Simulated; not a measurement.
# Au4Ge4, PBE: a self-consistent calculation at fixed positions

Program: an electronic-structure code (development build), plane waves with its own PAW datasets. The cell is a known structure type with other elements put in, then strained and with its atoms displaced. It was generated, and needn't be a real material.

## Input

Lengths are in Å, energies in eV and positions fractional. Keys for the starting density, mixing and convergence are left out.

```yaml
crystal:
  lattice:
    - [5.092668, -0.036091, 0.120757]
    - [-0.035934, 4.94386, 0.0311]
    - [2.538123, 0.016834, 5.485064]
  atoms:
    - { symbol: Au, position: [0.218926, 0.855333, 0.096121] }
    - { symbol: Au, position: [0.300276, 0.369041, 0.387492] }
    - { symbol: Au, position: [0.786549, 0.142762, 0.899573] }
    - { symbol: Au, position: [0.702798, 0.661416, 0.601331] }
    - { symbol: Ge, position: [0.189721, 0.850902, 0.615088] }
    - { symbol: Ge, position: [0.288803, 0.346274, 0.907873] }
    - { symbol: Ge, position: [0.811626, 0.133284, 0.389616] }
    - { symbol: Ge, position: [0.693161, 0.637797, 0.098962] }
kpoints:
  mp_grid: { grid: [4, 4, 4], shift: [0.5, 0.0, 0.5] }
magnetization:
  spin_polarized: false
scf:
  occupations: { method: fermi_dirac }
  lower_state_search: "off"
hamiltonian:
  pseudopotentials: { kind: paw }
  xc: pbe
basis:
  ecutwfc: 420
```

## Result

- Free energy: -69774.8123 eV per cell, -8721.8515 eV per atom (its zero depends on the PAW datasets)
- Energy extrapolated to zero smearing: -69774.7537 eV per cell
- Valence electrons: 132
- k-points at the start of the run: 32
- Spin: not polarised

Electrons near each atom are the smooth valence density's integral over a sphere (radii in Å: Au 1.40, Ge 1.40). The spheres may overlap, only waves up to 11 Å⁻¹ are summed, and the values aren't ionic charges.

| Atom | Electrons |
|---|---|
| Au 1 | 17.99 |
| Au 2 | 17.96 |
| Au 3 | 17.97 |
| Au 4 | 17.96 |
| Ge 5 | 12.98 |
| Ge 6 | 12.98 |
| Ge 7 | 12.98 |
| Ge 8 | 13.09 |

Long-wave Fourier components of the smooth valence density, as its integral over the cell times exp(-iG·r), in electrons:

| h k l | d, Å | Re | Im |
|---|---|---|---|
| 0 0 1 | 5.423 | 2.65 | -0.69 |
| 0 1 0 | 4.943 | 1.00 | 1.96 |
| 1 0 1 | 4.650 | -8.67 | -0.14 |
| 1 0 0 | 4.571 | -0.94 | -0.44 |
| 0 1 1 | 3.677 | 3.43 | -0.22 |
| 0 1 -1 | 3.630 | 7.73 | -4.85 |
| 1 -1 1 | 3.400 | -7.33 | -2.90 |
| 1 -1 0 | 3.387 | 17.1 | 3.12 |
| 1 1 1 | 3.374 | 6.82 | -3.69 |
| 1 1 0 | 3.325 | 16.0 | 0.92 |
| 1 0 2 | 2.979 | -1.29 | 1.80 |
| 1 0 -1 | 2.917 | 4.20 | -2.71 |
| 0 0 2 | 2.712 | 21.1 | 0.17 |
| 1 1 2 | 2.554 | -40.2 | -0.48 |

This state isn't known to be the ground state.
